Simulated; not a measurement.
# N6FeC6Ag3, a composed functional: a self-consistent calculation at fixed positions

Program: an electronic-structure code (development build), plane waves with its own PAW datasets. The cell is a slab in vacuum. It was generated, and needn't be a real material.

## Input

Lengths are in Å, energies in eV and positions fractional. Keys for the starting density, mixing and convergence are left out.

```yaml
crystal:
  lattice:
    - [6.74894, 0.0, 0.0]
    - [-3.324769, 5.871376, 0.0]
    - [0.0, 0.0, 22.78432756]
  atoms:
    - { symbol: "N", position: [0.343857, 0.018009, 0.62693654] }
    - { symbol: "N", position: [0.98857, 0.357988, 0.62549816] }
    - { symbol: "N", position: [0.644098, 0.659732, 0.62639495] }
    - { symbol: "N", position: [0.991044, 0.664748, 0.45000704] }
    - { symbol: "N", position: [0.65186, 0.003756, 0.44921786] }
    - { symbol: "N", position: [0.336095, 0.341575, 0.45138705] }
    - { symbol: Fe, position: [0.999525, 0.00632, 0.53706716] }
    - { symbol: C, position: [0.213548, 0.005613, 0.58773853] }
    - { symbol: C, position: [0.989876, 0.232195, 0.58843627] }
    - { symbol: C, position: [0.770011, 0.782904, 0.5920354] }
    - { symbol: C, position: [0.992929, 0.774923, 0.48634727] }
    - { symbol: C, position: [0.76832, 0.002764, 0.4847879] }
    - { symbol: C, position: [0.218486, 0.22502, 0.48646965] }
    - { symbol: Ag, position: [0.501885, 0.997416, 0.37366132] }
    - { symbol: Ag, position: [0.007379, 0.506673, 0.37306346] }
    - { symbol: Ag, position: [0.498377, 0.501378, 0.37375628] }
kpoints:
  mp_grid: { grid: [3, 3, 1], shift: [0.5, 0.5, 0.0] }
magnetization:
  spin_polarized: false
scf:
  occupations: { method: gaussian, width: 0.0142 }
  lower_state_search: "off"
hamiltonian:
  pseudopotentials: { kind: paw }
  xc:
    exchange: { pbe: { weight: 1.0, kappa: 0.817, mu: 0.2116 } }
    correlation: pbe
efield:
  axis: 3
  dipole_correction: true
basis:
  ecutwfc: 420
```

## Result

- Free energy: -31020.7247 eV per cell, -1938.7953 eV per atom (its zero depends on the PAW datasets)
- Energy extrapolated to zero smearing: -31020.7207 eV per cell
- Valence electrons: 127
- k-points at the start of the run: 5
- Spin: not polarised

Electrons near each atom are the smooth valence density's integral over a sphere (radii in Å: N 1.02, Fe 1.40, C 1.06, Ag 1.40). The spheres may overlap, only waves up to 11 Å⁻¹ are summed, and the values aren't ionic charges.

| Atom | Electrons |
|---|---|
| N 1 | 4.98 |
| N 2 | 5.06 |
| N 3 | 5.19 |
| N 4 | 5.49 |
| N 5 | 5.47 |
| N 6 | 5.44 |
| Fe 7 | 17.13 |
| C 8 | 4.41 |
| C 9 | 4.44 |
| C 10 | 4.61 |
| C 11 | 4.83 |
| C 12 | 4.71 |
| C 13 | 4.77 |
| Ag 14 | 17.98 |
| Ag 15 | 17.89 |
| Ag 16 | 17.89 |

Long-wave Fourier components of the smooth valence density, as the integral over the cell of the density times exp(-iG·r), in electrons:

| h k l | d, Å | Re | Im |
|---|---|---|---|
| 0 0 1 | 22.784 | -101 | -25.1 |
| 0 0 2 | 11.392 | 40.7 | 33.5 |
| 0 0 3 | 7.595 | 19.6 | -20.5 |
| 1 0 0 | 5.873 | 5.29 | 0.00 |
| 0 1 0 | 5.871 | 5.32 | 0.14 |
| 1 -1 0 | 5.830 | 5.47 | 1.60 |
| 0 0 4 | 5.696 | -47.4 | -4.28 |
| 1 0 1 | 5.687 | -10.2 | 16.5 |
| 1 0 -1 | 5.687 | -8.64 | -16.7 |
| 0 1 1 | 5.686 | -8.38 | 16.7 |
| 0 1 -1 | 5.686 | -10.6 | -16.4 |
| 1 -1 1 | 5.648 | -9.13 | 15.5 |
| 1 -1 -1 | 5.648 | -10.0 | -18.2 |
| 1 0 2 | 5.220 | 19.6 | -25.0 |

This state isn't known to be the ground state. Spin polarisation was switched off, and a magnetic state may lie much lower.
